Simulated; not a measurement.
# Se2HoCs, r2SCAN: a self-consistent calculation at fixed positions

Program: an electronic-structure code (development build), plane waves with its own PAW datasets. The cell is a known structure type with other elements put in, at an estimated volume. It was generated, and needn't be a real material.

## Input

Lengths are in Å, energies in eV and positions fractional. Keys for the starting density, mixing and convergence are left out.

```yaml
crystal:
  lattice:
    - [2.10935, 3.6535, 0.0]
    - [-2.10935, 3.6535, 0.0]
    - [-2.10935, 1.21783, 7.943881]
  atoms:
    - { symbol: Se, position: [0.23239, 0.53522, 0.69717] }
    - { symbol: Se, position: [0.76761, 0.46478, 0.30283] }
    - { symbol: Ho, position: [0.5, 0.0, 0.5] }
    - { symbol: Cs, position: [0.0, 0.0, 0.0] }
kpoints:
  mp_grid: { grid: [5, 5, 3], shift: [0.0, 0.0, 0.5] }
magnetization:
  spin_polarized: false
scf:
  occupations: { method: cold, width: 0.1472 }
  lower_state_search: standard
hamiltonian:
  pseudopotentials: { kind: paw }
  xc: r2scan
basis:
  ecutwfc: 500
```

## Result

- Free energy: -27977.2748 eV per cell, -6994.3187 eV per atom (its zero depends on the PAW datasets)
- Energy extrapolated to zero smearing: -27977.2381 eV per cell
- Valence electrons: 62
- k-points at the start of the run: 24
- Spin: not polarised

Electrons near each atom are the smooth valence density's integral over a sphere (radii in Å: Se 1.40, Ho 1.40, Cs 1.40). The spheres may overlap, only waves up to 11 Å⁻¹ are summed, and the values aren't ionic charges.

| Atom | Electrons |
|---|---|
| Se 1 | 15.14 |
| Se 2 | 15.14 |
| Ho 3 | 18.76 |
| Cs 4 | 6.70 |

Long-wave Fourier components of the smooth valence density, as the integral over the cell of the density times exp(-iG·r), in electrons:

| h k l | d, Å | Re | Im |
|---|---|---|---|
| 0 0 1 | 7.944 | -21.7 | 0.00 |
| 0 0 2 | 3.972 | 0.21 | 0.00 |
| 1 1 0 | 3.611 | -8.21 | 0.00 |
| 0 1 1 | 3.611 | -8.19 | 0.00 |
| 1 0 0 | 3.611 | -8.21 | 0.00 |
| 1 1 1 | 3.493 | -4.74 | 0.00 |
| 0 1 0 | 3.493 | -4.73 | 0.00 |
| 1 0 -1 | 3.493 | -4.74 | 0.00 |
| 0 1 2 | 3.115 | 37.4 | 0.00 |
| 1 0 1 | 3.115 | 37.4 | 0.00 |
| 1 1 -1 | 3.115 | 37.4 | 0.00 |
| 0 1 -1 | 2.900 | 0.83 | 0.00 |
| 1 0 -2 | 2.900 | 0.83 | 0.00 |
| 1 1 2 | 2.900 | 0.83 | 0.00 |

This state isn't known to be the ground state. Spin polarisation was switched off, and a magnetic state may lie much lower.
